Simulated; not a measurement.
# KCr, BLYP with spin-orbit coupling: a self-consistent calculation at fixed positions

Program: an electronic-structure code (development build), plane waves with its own PAW datasets. The cell is a known structure type with other elements put in, at an estimated volume. It was generated, and needn't be a real material.

## Input

Lengths are in Å, energies in eV and positions fractional. Keys for the starting density, mixing and convergence are left out.

```yaml
crystal:
  lattice:
    - [0.0, 2.922309, 2.922309]
    - [2.922309, 0.0, 2.922309]
    - [2.922309, 2.922309, 0.0]
  atoms:
    - { symbol: K, position: [0.0, 0.0, 0.0] }
    - { symbol: Cr, position: [0.5, 0.5, 0.5], spin: 3, spin_axis: [0.70711, 0.70711, 0.0] }
kpoints:
  mp_grid: { grid: [5, 5, 5], shift: [0.0, 0.0, 0.0] }
magnetization:
  noncollinear: true
  spin_orbit: true
scf:
  occupations: { method: fermi_dirac }
hamiltonian:
  pseudopotentials: { kind: paw_fr }
  xc: blyp
basis:
  ecutwfc: 420
```

## Result

- Free energy: -4924.3108 eV per cell, -2462.1554 eV per atom (its zero depends on the PAW datasets)
- Energy extrapolated to zero smearing: -4924.2886 eV per cell
- Valence electrons: 23
- k-points at the start of the run: 27
- Spin: spinor wavefunctions
- Total spin moment of the cell: about (3.5, 3.5, 0.0) μB

Electrons near each atom are the smooth valence density's integral over a sphere (radii in Å: K 1.40, Cr 1.40). The spheres may overlap, only waves up to 11 Å⁻¹ are summed, and the values aren't ionic charges. The spin moments are the program's own, under a smooth weight round each atom that overlaps its neighbours', so an atom can show some of a neighbour's spin and they needn't add up to the total.

| Atom | Electrons | Spin moment (x, y, z), μB |
|---|---|---|
| K 1 | 8.06 | 0.10, 0.10, 0.00 |
| Cr 2 | 13.01 | 2.69, 2.69, 0.00 |

Long-wave Fourier components of the smooth valence density, as its integral over the cell times exp(-iG·r), in electrons:

| h k l | d, Å | Re | Im |
|---|---|---|---|
| 1 1 1 | 3.374 | -4.60 | 0.00 |
| 0 0 1 | 3.374 | -4.60 | 0.00 |
| 0 1 0 | 3.374 | -4.60 | 0.00 |
| 1 0 0 | 3.374 | -4.60 | 0.00 |
| 0 1 1 | 2.922 | 14.2 | 0.00 |
| 1 0 1 | 2.922 | 14.2 | 0.00 |
| 1 1 0 | 2.922 | 14.2 | 0.00 |
| 0 1 -1 | 2.066 | 10.2 | 0.00 |
| 1 0 -1 | 2.066 | 10.2 | 0.00 |
| 1 1 2 | 2.066 | 10.2 | 0.00 |
| 1 2 1 | 2.066 | 10.2 | 0.00 |
| 1 -1 0 | 2.066 | 10.2 | 0.00 |
| 2 1 1 | 2.066 | 10.2 | 0.00 |
| 1 2 2 | 1.762 | -3.59 | 0.00 |

This state isn't known to be the ground state.
